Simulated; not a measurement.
# Rb2KF6V, PBE: a self-consistent calculation at fixed positions

Program: an electronic-structure code (development build), plane waves with its own PAW datasets. The cell matches entry 1534153 of the Crystallography Open Database, at 1.039 times its volume per atom.

## Input

Lengths are in Å, energies in eV and positions fractional. Keys for the starting density, mixing and convergence are left out.

```yaml
crystal:
  lattice:
    - [0.0, 4.484376, 4.484376]
    - [4.484376, 0.0, 4.484376]
    - [4.484376, 4.484376, 0.0]
  atoms:
    - { symbol: Rb, position: [0.25, 0.25, 0.25] }
    - { symbol: Rb, position: [0.75, 0.75, 0.75] }
    - { symbol: K, position: [0.5, 0.5, 0.5] }
    - { symbol: F, position: [0.78, 0.22, 0.22] }
    - { symbol: F, position: [0.22, 0.78, 0.22] }
    - { symbol: F, position: [0.22, 0.78, 0.78] }
    - { symbol: F, position: [0.78, 0.22, 0.78] }
    - { symbol: F, position: [0.22, 0.22, 0.78] }
    - { symbol: F, position: [0.78, 0.78, 0.22] }
    - { symbol: V, position: [0.0, 0.0, 0.0] }
kpoints:
  mp_grid: { grid: [4, 4, 4], shift: [0.0, 0.0, 0.0] }
magnetization:
  spin_polarized: false
scf:
  occupations: { method: fermi_dirac, width: 0.0405 }
  lower_state_search: "off"
hamiltonian:
  pseudopotentials: { kind: paw }
  xc: pbe
basis:
  ecutwfc: 420
```

## Result

- Free energy: -15846.2152 eV per cell, -1584.6215 eV per atom (its zero depends on the PAW datasets)
- Energy extrapolated to zero smearing: -15846.1423 eV per cell
- Valence electrons: 82
- k-points at the start of the run: 8
- Spin: not polarised

Electrons near each atom are the smooth valence density's integral over a sphere (radii in Å: Rb 1.40, K 1.40, F 0.96, V 1.40). The spheres may overlap, only waves up to 11 Å⁻¹ are summed, and the values aren't ionic charges.

| Atom | Electrons |
|---|---|
| Rb 1 | 7.44 |
| Rb 2 | 7.44 |
| K 3 | 7.94 |
| F 4 | 6.71 |
| F 5 | 6.71 |
| F 6 | 6.71 |
| F 7 | 6.71 |
| F 8 | 6.71 |
| F 9 | 6.71 |
| V 10 | 12.73 |

Long-wave Fourier components of the smooth valence density, as its integral over the cell times exp(-iG·r), in electrons:

| h k l | d, Å | Re | Im |
|---|---|---|---|
| 0 0 1 | 5.178 | 11.0 | 0.00 |
| 0 1 0 | 5.178 | 11.0 | 0.00 |
| 1 0 0 | 5.178 | 11.0 | 0.00 |
| 1 1 1 | 5.178 | 11.0 | 0.00 |
| 0 1 1 | 4.484 | 18.4 | 0.00 |
| 1 0 1 | 4.484 | 18.4 | 0.00 |
| 1 1 0 | 4.484 | 18.4 | 0.00 |
| 1 2 1 | 3.171 | 13.0 | 0.00 |
| 2 1 1 | 3.171 | 13.0 | 0.00 |
| 0 1 -1 | 3.171 | 13.0 | 0.00 |
| 1 0 -1 | 3.171 | 13.0 | 0.00 |
| 1 1 2 | 3.171 | 13.0 | 0.00 |
| 1 -1 0 | 3.171 | 13.0 | 0.00 |
| 0 1 2 | 2.704 | 1.35 | 0.00 |

This state isn't known to be the ground state.
